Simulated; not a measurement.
# CoCl2, a composed functional: a self-consistent calculation at fixed positions

Program: an electronic-structure code (development build), plane waves with its own PAW datasets. The system is an isolated atom, molecule or cluster in a periodic box.

## Input

Lengths are in Å, energies in eV and positions fractional. Keys for the starting density, mixing and convergence are left out.

```yaml
crystal:
  lattice:
    - [11.598737, 0.0, 0.0]
    - [0.0, 11.831128, 0.0]
    - [0.0, 0.0, 9.896553]
  atoms:
    - { symbol: Co, position: [0.431501386, 0.557967088, 0.460663843], spin: 3 }
    - { symbol: Cl, position: [0.606941316, 0.6146619, 0.507284304] }
    - { symbol: Cl, position: [0.393058684, 0.3853381, 0.539336157] }
kpoints:
  mp_grid: { grid: [1, 1, 1], shift: [0, 0, 0] }
magnetization:
  spin_polarized: true
scf:
  occupations: { method: methfessel_paxton, width: 0.067 }
hamiltonian:
  pseudopotentials: { kind: paw }
  xc:
    exchange: pbe
    correlation: pbe
    exx: { coeff: 0.135, omega: 0.313 }
basis:
  ecutwfc: 420
```

## Result

- Free energy: -7285.1609 eV per cell, -2428.3870 eV per atom (its zero depends on the PAW datasets)
- Valence electrons: 31
- k-points at the start of the run: 1
- Spin: collinear
- Total spin moment of the cell: about 3.0 μB

Electrons near each atom are the smooth valence density's integral over a sphere (radii in Å: Co 1.39, Cl 1.28). The spheres may overlap, only waves up to 11 Å⁻¹ are summed, and the values aren't ionic charges. The spin moments are the program's own, from other spheres that don't overlap.

| Atom | Electrons | Spin moment, μB |
|---|---|---|
| Co 1 | 15.99 | 2.48 |
| Cl 2 | 6.17 | 0.11 |
| Cl 3 | 6.16 | 0.11 |

Long-wave Fourier components of the smooth valence density, as its integral over the cell times exp(-iG·r), in electrons:

| h k l | d, Å | Re | Im |
|---|---|---|---|
| 0 1 0 | 11.831 | -25.5 | 5.68 |
| 1 0 0 | 11.599 | -25.5 | -6.66 |
| 0 0 1 | 9.897 | -28.8 | -1.90 |
| 1 1 0 | 8.283 | 18.1 | 1.03 |
| 1 -1 0 | 8.283 | 24.3 | 11.2 |
| 0 1 1 | 7.591 | 25.9 | -3.36 |
| 0 1 -1 | 7.591 | 21.6 | -7.59 |
| 1 0 1 | 7.529 | 23.0 | 8.15 |
| 1 0 -1 | 7.529 | 24.5 | 4.19 |
| 1 1 1 | 6.352 | -17.9 | -4.13 |
| 1 1 -1 | 6.352 | -16.0 | 2.53 |
| 1 -1 1 | 6.352 | -19.9 | -11.5 |
| 1 -1 -1 | 6.352 | -25.2 | -9.73 |
| 0 2 0 | 5.916 | 12.9 | -9.93 |

This state isn't known to be the ground state.
